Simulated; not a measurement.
# SmO6MoBa2, PBE: a self-consistent calculation at fixed positions

Program: an electronic-structure code (development build), plane waves with its own PAW datasets. The cell is a slab in vacuum. It was generated, and needn't be a real material.

## Input

Lengths are in Å, energies in eV and positions fractional. Keys for the starting density, mixing and convergence are left out.

```yaml
crystal:
  lattice:
    - [5.863282, 0.0, 0.0]
    - [2.915415, -5.099505, 0.0]
    - [0.0, 0.0, 14.283822]
  atoms:
    - { symbol: Sm, position: [0.449993, 0.504033, 0.037096] }
    - { symbol: O, position: [0.507276, 0.970575, 0.290876] }
    - { symbol: O, position: [0.113045, 0.648068, 0.125161] }
    - { symbol: Mo, position: [0.833299, 0.746175, 0.214415] }
    - { symbol: Ba, position: [0.127775, 0.135808, 0.134291] }
    - { symbol: Ba, position: [0.474112, 0.46863, 0.289292] }
    - { symbol: O, position: [0.930499, 0.958592, 0.294318] }
    - { symbol: O, position: [0.961125, 0.509353, 0.295568] }
    - { symbol: O, position: [0.640978, 0.629555, 0.11801] }
    - { symbol: O, position: [0.65535, 0.085211, 0.136082] }
kpoints:
  mp_grid: { grid: [4, 4, 1], shift: [0.5, 0.5, 0.0] }
magnetization:
  spin_polarized: false
scf:
  occupations: { method: fermi_dirac }
  lower_state_search: "off"
hamiltonian:
  pseudopotentials: { kind: paw }
  xc: pbe
basis:
  ecutwfc: 420
```

## Result

- Free energy: -28505.4604 eV per cell, -2850.5460 eV per atom (its zero depends on the PAW datasets)
- Energy extrapolated to zero smearing: -28505.0462 eV per cell
- Valence electrons: 86
- k-points at the start of the run: 8
- Spin: not polarised

Electrons near each atom are the smooth valence density's integral over a sphere (radii in Å: Sm 1.40, O 0.95, Mo 1.40, Ba 1.40). The spheres may overlap, only waves up to 11 Å⁻¹ are summed, and the values aren't ionic charges.

| Atom | Electrons |
|---|---|
| Sm 1 | 14.09 |
| O 2 | 5.55 |
| O 3 | 5.74 |
| Mo 4 | 13.90 |
| Ba 5 | 7.36 |
| Ba 6 | 7.33 |
| O 7 | 5.57 |
| O 8 | 5.81 |
| O 9 | 5.73 |
| O 10 | 5.61 |

Long-wave Fourier components of the smooth valence density, as its integral over the cell times exp(-iG·r), in electrons:

| h k l | d, Å | Re | Im |
|---|---|---|---|
| 0 0 1 | 14.284 | 29.5 | -63.0 |
| 0 0 2 | 7.142 | -21.7 | -24.0 |
| 0 1 0 | 5.099 | -11.3 | 13.4 |
| 1 0 0 | 5.090 | -5.81 | 9.14 |
| 1 1 0 | 5.076 | 0.42 | 11.9 |
| 0 1 1 | 4.803 | 0.97 | 5.10 |
| 0 1 -1 | 4.803 | -22.9 | 1.40 |
| 1 0 1 | 4.795 | 2.34 | -4.21 |
| 1 0 -1 | 4.795 | -20.1 | 0.81 |
| 1 1 1 | 4.783 | 18.0 | 10.8 |
| 1 1 -1 | 4.783 | -0.51 | -4.92 |
| 0 0 3 | 4.761 | 2.08 | 1.23 |
| 0 1 2 | 4.150 | -6.24 | -4.60 |
| 0 1 -2 | 4.150 | -15.6 | -12.5 |

This state isn't known to be the ground state.
